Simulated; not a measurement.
# Al4Li8, a composed functional: a self-consistent calculation at fixed positions

Program: an electronic-structure code (development build), plane waves with its own PAW datasets. The cell is a crystal's, with a point defect. It was generated, and needn't be a real material.

## Input

Lengths are in Å, energies in eV and positions fractional. Keys for the starting density, mixing and convergence are left out.

```yaml
crystal:
  lattice:
    - [-0.021933, 4.53764, 0.007453]
    - [9.585738, -2.314877, -0.028062]
    - [1.45246, -0.015585, -5.26171]
  atoms:
    - { symbol: Al, position: [0.898617, 0.702666, 0.150334] }
    - { symbol: Al, position: [0.187827, 0.328705, 0.78599] }
    - { symbol: Al, position: [0.41233, 0.787551, 0.936845] }
    - { symbol: Al, position: [0.643434, 0.240449, 0.041565] }
    - { symbol: Li, position: [0.02084, 0.033994, 0.962571] }
    - { symbol: Li, position: [0.888035, 0.779795, 0.665227] }
    - { symbol: Li, position: [0.118857, 0.197535, 0.323466] }
    - { symbol: Li, position: [0.153787, 0.500052, 0.114904] }
    - { symbol: Li, position: [0.782257, 0.546066, 0.839272] }
    - { symbol: Li, position: [0.242533, 0.625607, 0.477658] }
    - { symbol: Li, position: [0.388021, 0.910564, 0.307872] }
    - { symbol: Li, position: [0.524841, 0.031214, 0.720614] }
kpoints:
  mp_grid: { grid: [4, 2, 4], shift: [0.0, 0.5, 0.0] }
magnetization:
  spin_polarized: false
scf:
  occupations: { method: gaussian, width: 0.2071 }
  lower_state_search: "off"
hamiltonian:
  pseudopotentials: { kind: paw }
  xc: { exchange: r2scan, correlation: pbesol }
basis:
  ecutwfc: 500
```

## Result

- Free energy: -3813.4098 eV per cell, -317.7842 eV per atom (its zero depends on the PAW datasets)
- Energy extrapolated to zero smearing: -3813.3797 eV per cell
- Valence electrons: 36
- k-points at the start of the run: 16
- Spin: not polarised

Electrons near each atom are the smooth valence density's integral over a sphere (radii in Å: Al 1.40, Li 1.40). The spheres may overlap, only waves up to 11 Å⁻¹ are summed, and the values aren't ionic charges.

| Atom | Electrons |
|---|---|
| Al 1 | 2.12 |
| Al 2 | 1.91 |
| Al 3 | 2.13 |
| Al 4 | 1.92 |
| Li 5 | 2.59 |
| Li 6 | 2.77 |
| Li 7 | 2.58 |
| Li 8 | 2.69 |
| Li 9 | 2.70 |
| Li 10 | 2.71 |
| Li 11 | 2.61 |
| Li 12 | 2.67 |

Long-wave Fourier components of the smooth valence density, as its integral over the cell times exp(-iG·r), in electrons:

| h k l | d, Å | Re | Im |
|---|---|---|---|
| 0 1 0 | 9.223 | 0.55 | 3.36 |
| 0 0 1 | 5.258 | 4.41 | 1.30 |
| 0 1 1 | 5.209 | -1.59 | -1.61 |
| 0 2 0 | 4.611 | 0.22 | -2.90 |
| 1 -1 0 | 4.415 | -2.23 | 0.42 |
| 1 0 0 | 4.397 | 3.06 | -3.45 |
| 0 1 -1 | 4.117 | 0.48 | -2.06 |
| 0 2 1 | 4.047 | 2.33 | 1.97 |
| 1 -2 0 | 3.666 | -1.83 | 1.84 |
| 1 1 0 | 3.636 | -4.02 | -0.25 |
| 1 -1 -1 | 3.499 | -1.62 | -2.37 |
| 1 0 1 | 3.479 | -3.46 | 1.27 |
| 1 0 -1 | 3.277 | 7.02 | 2.77 |
| 1 -1 1 | 3.274 | 4.32 | 0.68 |

This state isn't known to be the ground state.
